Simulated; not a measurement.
# Pt2DySi2, PBE: a self-consistent calculation at fixed positions

Program: an electronic-structure code (development build), plane waves with its own PAW datasets. The cell is strained, with displaced atoms. It was generated, and needn't be a real material.

## Input

Lengths are in Å, energies in eV and positions fractional. Keys for the starting density, mixing and convergence are left out.

```yaml
crystal:
  lattice:
    - [0.011689, 4.084395, -0.029198]
    - [4.09507, 0.011689, 0.032909]
    - [2.014502, 2.082535, -4.718579]
  symmetry: { detect: false, time_reversal: true }
  atoms:
    - { symbol: Pt, position: [0.765489, 0.250889, 0.515691] }
    - { symbol: Pt, position: [0.249153, 0.776292, 0.482723] }
    - { symbol: Dy, position: [0.967365, 0.994352, 0.973662], spin: 5.0 }
    - { symbol: Si, position: [0.38026, 0.371945, 0.262379] }
    - { symbol: Si, position: [0.574238, 0.63515, 0.779176] }
kpoints:
  mp_grid: { grid: [5, 5, 4], shift: [0.0, 0.0, 0.5] }
magnetization:
  spin_polarized: true
scf:
  occupations: { method: gaussian, width: 0.0259 }
  lower_state_search: "off"
hamiltonian:
  pseudopotentials: { kind: paw }
  xc: pbe
basis:
  ecutwfc: 420
```

## Result

- Free energy: -36926.9317 eV per cell, -7385.3863 eV per atom (its zero depends on the PAW datasets)
- Energy extrapolated to zero smearing: -36926.9303 eV per cell
- Valence electrons: 64
- k-points at the start of the run: 50
- Spin: collinear
- Total spin moment of the cell: about 4.7 μB

Electrons near each atom are the smooth valence density's integral over a sphere (radii in Å: Pt 1.40, Dy 1.40, Si 1.40). The spheres may overlap, only waves up to 11 Å⁻¹ are summed, and the values aren't ionic charges. The spin moments are the program's own, from other spheres that don't overlap.

| Atom | Electrons | Spin moment, μB |
|---|---|---|
| Pt 1 | 17.46 | 0.02 |
| Pt 2 | 17.46 | 0.02 |
| Dy 3 | 17.94 | 4.67 |
| Si 4 | 4.37 | 0.00 |
| Si 5 | 4.04 | 0.00 |

Long-wave Fourier components of the smooth valence density, as its integral over the cell times exp(-iG·r), in electrons:

| h k l | d, Å | Re | Im |
|---|---|---|---|
| 0 0 1 | 4.720 | -12.6 | 2.47 |
| 0 1 0 | 3.779 | 14.2 | 0.42 |
| 1 0 1 | 3.768 | 7.29 | 5.42 |
| 0 1 1 | 3.734 | 12.0 | 3.28 |
| 1 0 0 | 3.728 | 12.5 | 2.48 |
| 1 1 1 | 2.900 | -7.61 | 7.52 |
| 1 -1 0 | 2.883 | -6.87 | 1.58 |
| 0 1 -1 | 2.515 | 8.28 | -1.04 |
| 1 0 2 | 2.510 | 14.7 | 5.30 |
| 1 -1 1 | 2.485 | 27.2 | 4.26 |
| 0 1 2 | 2.475 | 8.33 | 3.87 |
| 1 0 -1 | 2.475 | 12.2 | 0.51 |
| 1 1 0 | 2.472 | 28.0 | 0.25 |
| 1 1 2 | 2.470 | 26.1 | 3.66 |

This state isn't known to be the ground state. An open f shell has many self-consistent states, and a run often ends in a higher one.
